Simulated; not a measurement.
# Si4Ho2, PBEsol: a self-consistent calculation at fixed positions

Program: an electronic-structure code (development build), plane waves with its own PAW datasets. The cell is strained, with displaced atoms. It was generated, and needn't be a real material.

## Input

Lengths are in Å, energies in eV and positions fractional. Keys for the starting density, mixing and convergence are left out.

```yaml
crystal:
  lattice:
    - [5.76968, 3.288605, 0.010606]
    - [-1.95249, 3.339291, -0.003018]
    - [0.007331, 0.000482, 4.168327]
  atoms:
    - { symbol: Si, position: [0.180059, 0.420889, 0.474724] }
    - { symbol: Si, position: [0.650071, 0.956752, 0.568529] }
    - { symbol: Si, position: [0.351829, 0.024334, 0.522331] }
    - { symbol: Si, position: [0.819768, 0.530524, 0.519513] }
    - { symbol: Ho, position: [0.983409, 0.12541, 0.014038] }
    - { symbol: Ho, position: [0.460084, 0.583552, 0.954979] }
kpoints:
  mp_grid: { grid: [3, 5, 4], shift: [0.0, 0.0, 0.5] }
magnetization:
  spin_polarized: false
scf:
  occupations: { method: fermi_dirac }
  lower_state_search: "off"
hamiltonian:
  pseudopotentials: { kind: paw }
  xc: pbesol
basis:
  ecutwfc: 420
```

## Result

- Free energy: -24897.3363 eV per cell, -4149.5560 eV per atom (its zero depends on the PAW datasets)
- Energy extrapolated to zero smearing: -24896.7464 eV per cell
- Valence electrons: 58
- k-points at the start of the run: 30
- Spin: not polarised

Electrons near each atom are the smooth valence density's integral over a sphere (radii in Å: Si 1.40, Ho 1.40). The spheres may overlap, only waves up to 11 Å⁻¹ are summed, and the values aren't ionic charges.

| Atom | Electrons |
|---|---|
| Si 1 | 4.00 |
| Si 2 | 4.19 |
| Si 3 | 4.25 |
| Si 4 | 3.79 |
| Ho 5 | 19.13 |
| Ho 6 | 19.26 |

Long-wave Fourier components of the smooth valence density, as its integral over the cell times exp(-iG·r), in electrons:

| h k l | d, Å | Re | Im |
|---|---|---|---|
| 1 0 0 | 6.641 | -0.58 | -2.73 |
| 0 0 1 | 4.168 | 23.8 | 4.29 |
| 0 1 0 | 3.868 | -2.39 | -3.62 |
| 1 0 1 | 3.535 | 1.81 | -7.96 |
| 1 0 -1 | 3.525 | 1.00 | 4.13 |
| 1 -1 0 | 3.358 | 18.2 | 21.8 |
| 1 1 0 | 3.326 | 20.9 | -13.6 |
| 2 0 0 | 3.320 | 24.2 | 10.0 |
| 0 1 -1 | 2.837 | 1.17 | 0.69 |
| 0 1 1 | 2.833 | -4.67 | -6.16 |
| 1 -1 1 | 2.619 | 15.0 | 19.3 |
| 1 -1 -1 | 2.611 | 18.1 | 16.1 |
| 2 0 1 | 2.601 | 21.9 | 9.92 |
| 1 1 1 | 2.600 | 22.9 | -8.36 |

This state isn't known to be the ground state.
